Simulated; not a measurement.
# Ni4Au2, PBE: a self-consistent calculation at fixed positions

Program: an electronic-structure code (development build), plane waves with its own PAW datasets. The cell is a known structure type with other elements put in, at an estimated volume. It was generated, and needn't be a real material.

## Input

Lengths are in Å, energies in eV and positions fractional. Keys for the starting density, mixing and convergence are left out.

```yaml
crystal:
  lattice:
    - [0.0, 3.44525, 3.44525]
    - [3.44525, 0.0, 3.44525]
    - [3.44525, 3.44525, 0.0]
  atoms:
    - { symbol: Ni, position: [0.625, 0.625, 0.625] }
    - { symbol: Ni, position: [0.125, 0.625, 0.625] }
    - { symbol: Ni, position: [0.625, 0.625, 0.125] }
    - { symbol: Ni, position: [0.625, 0.125, 0.625] }
    - { symbol: Au, position: [0.0, 0.0, 0.0] }
    - { symbol: Au, position: [0.25, 0.25, 0.25] }
kpoints:
  mp_grid: { grid: [5, 5, 5], shift: [0.0, 0.0, 0.0] }
magnetization:
  spin_polarized: false
scf:
  occupations: { method: fermi_dirac, width: 0.138 }
  lower_state_search: "off"
hamiltonian:
  pseudopotentials: { kind: paw }
  xc: pbe
basis:
  ecutwfc: 420
```

## Result

- Free energy: -49657.0639 eV per cell, -8276.1773 eV per atom (its zero depends on the PAW datasets)
- Energy extrapolated to zero smearing: -49656.7920 eV per cell
- Valence electrons: 110
- k-points at the start of the run: 10
- Spin: not polarised

Electrons near each atom are the smooth valence density's integral over a sphere (radii in Å: Ni 1.38, Au 1.40). The spheres may overlap, only waves up to 11 Å⁻¹ are summed, and the values aren't ionic charges.

| Atom | Electrons |
|---|---|
| Ni 1 | 17.80 |
| Ni 2 | 17.80 |
| Ni 3 | 17.80 |
| Ni 4 | 17.80 |
| Au 5 | 17.74 |
| Au 6 | 17.74 |

Long-wave Fourier components of the smooth valence density, as its integral over the cell times exp(-iG·r), in electrons:

| h k l | d, Å | Re | Im |
|---|---|---|---|
| 0 1 0 | 3.978 | -7.23 | 7.23 |
| 1 0 0 | 3.978 | -7.23 | 7.23 |
| 1 1 1 | 3.978 | -7.23 | -7.23 |
| 0 0 1 | 3.978 | -7.23 | 7.23 |
| 1 -1 0 | 2.436 | 18.8 | 0.00 |
| 0 1 -1 | 2.436 | 18.8 | 0.00 |
| 1 0 -1 | 2.436 | 18.8 | 0.00 |
| 1 1 2 | 2.436 | 18.8 | 0.00 |
| 1 2 1 | 2.436 | 18.8 | 0.00 |
| 2 1 1 | 2.436 | 18.8 | 0.00 |
| 0 2 1 | 2.078 | 22.7 | 22.7 |
| 1 1 -1 | 2.078 | 22.7 | -22.7 |
| 1 2 0 | 2.078 | 22.7 | 22.7 |
| 1 2 2 | 2.078 | 22.7 | -22.7 |

This state isn't known to be the ground state.
